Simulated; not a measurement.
# Sm6S8, PBE: a self-consistent calculation at fixed positions

Program: an electronic-structure code (development build), plane waves with its own PAW datasets. The cell matches entry 4031657 of the Crystallography Open Database, at 1.036 times its volume per atom.

## Input

Lengths are in Å, energies in eV and positions fractional. Keys for the starting density, mixing and convergence are left out.

```yaml
crystal:
  lattice:
    - [-4.299721, 4.299721, 4.299721]
    - [4.299721, -4.299721, 4.299721]
    - [4.299721, 4.299721, -4.299721]
  atoms:
    - { symbol: Sm, position: [0.25, 0.625, 0.375] }
    - { symbol: Sm, position: [0.375, 0.25, 0.625] }
    - { symbol: Sm, position: [0.75, 0.875, 0.125] }
    - { symbol: Sm, position: [0.125, 0.75, 0.875] }
    - { symbol: Sm, position: [0.625, 0.375, 0.25] }
    - { symbol: Sm, position: [0.875, 0.125, 0.75] }
    - { symbol: S, position: [0.144, 0.144, 0.144] }
    - { symbol: S, position: [0.856, 0.5, 0.0] }
    - { symbol: S, position: [0.5, 0.0, 0.356] }
    - { symbol: S, position: [0.0, 0.856, 0.5] }
    - { symbol: S, position: [0.356, 0.5, 0.0] }
    - { symbol: S, position: [0.644, 0.644, 0.644] }
    - { symbol: S, position: [0.0, 0.356, 0.5] }
    - { symbol: S, position: [0.5, 0.0, 0.856] }
kpoints:
  mp_grid: { grid: [3, 3, 3], shift: [0.5, 0.5, 0.5] }
magnetization:
  spin_polarized: false
scf:
  occupations: { method: fermi_dirac }
  lower_state_search: "off"
hamiltonian:
  pseudopotentials: { kind: paw }
  xc: pbe
basis:
  ecutwfc: 420
```

## Result

- Free energy: -56686.2814 eV per cell, -4049.0201 eV per atom (its zero depends on the PAW datasets)
- Energy extrapolated to zero smearing: -56683.8563 eV per cell
- Valence electrons: 144
- k-points at the start of the run: 4
- Spin: not polarised

Electrons near each atom are the smooth valence density's integral over a sphere (radii in Å: Sm 1.40, S 1.32). The spheres may overlap, only waves up to 11 Å⁻¹ are summed, and the values aren't ionic charges.

| Atom | Electrons |
|---|---|
| Sm 1 | 13.63 |
| Sm 2 | 13.63 |
| Sm 3 | 13.63 |
| Sm 4 | 13.63 |
| Sm 5 | 13.63 |
| Sm 6 | 13.63 |
| S 7 | 5.36 |
| S 8 | 5.36 |
| S 9 | 5.36 |
| S 10 | 5.36 |
| S 11 | 5.36 |
| S 12 | 5.36 |
| S 13 | 5.36 |
| S 14 | 5.36 |

Long-wave Fourier components of the smooth valence density, as its integral over the cell times exp(-iG·r), in electrons:

| h k l | d, Å | Re | Im |
|---|---|---|---|
| 0 1 1 | 3.511 | 11.6 | 21.5 |
| 0 1 -2 | 3.511 | 11.6 | 21.5 |
| 0 2 -1 | 3.511 | -11.6 | 21.5 |
| 1 0 1 | 3.511 | 11.6 | 21.5 |
| 1 0 -2 | 3.511 | -11.6 | -21.5 |
| 1 1 0 | 3.511 | 11.6 | 21.5 |
| 1 1 -2 | 3.511 | -11.6 | -21.5 |
| 1 -2 0 | 3.511 | 11.6 | 21.5 |
| 1 -2 1 | 3.511 | -11.6 | -21.5 |
| 2 0 -1 | 3.511 | 11.6 | -21.5 |
| 2 -1 0 | 3.511 | -11.6 | 21.5 |
| 2 -1 -1 | 3.511 | -11.6 | 21.5 |
| 0 0 2 | 3.040 | -9.10 | 0.00 |
| 0 2 0 | 3.040 | -9.10 | 0.00 |

This state isn't known to be the ground state.
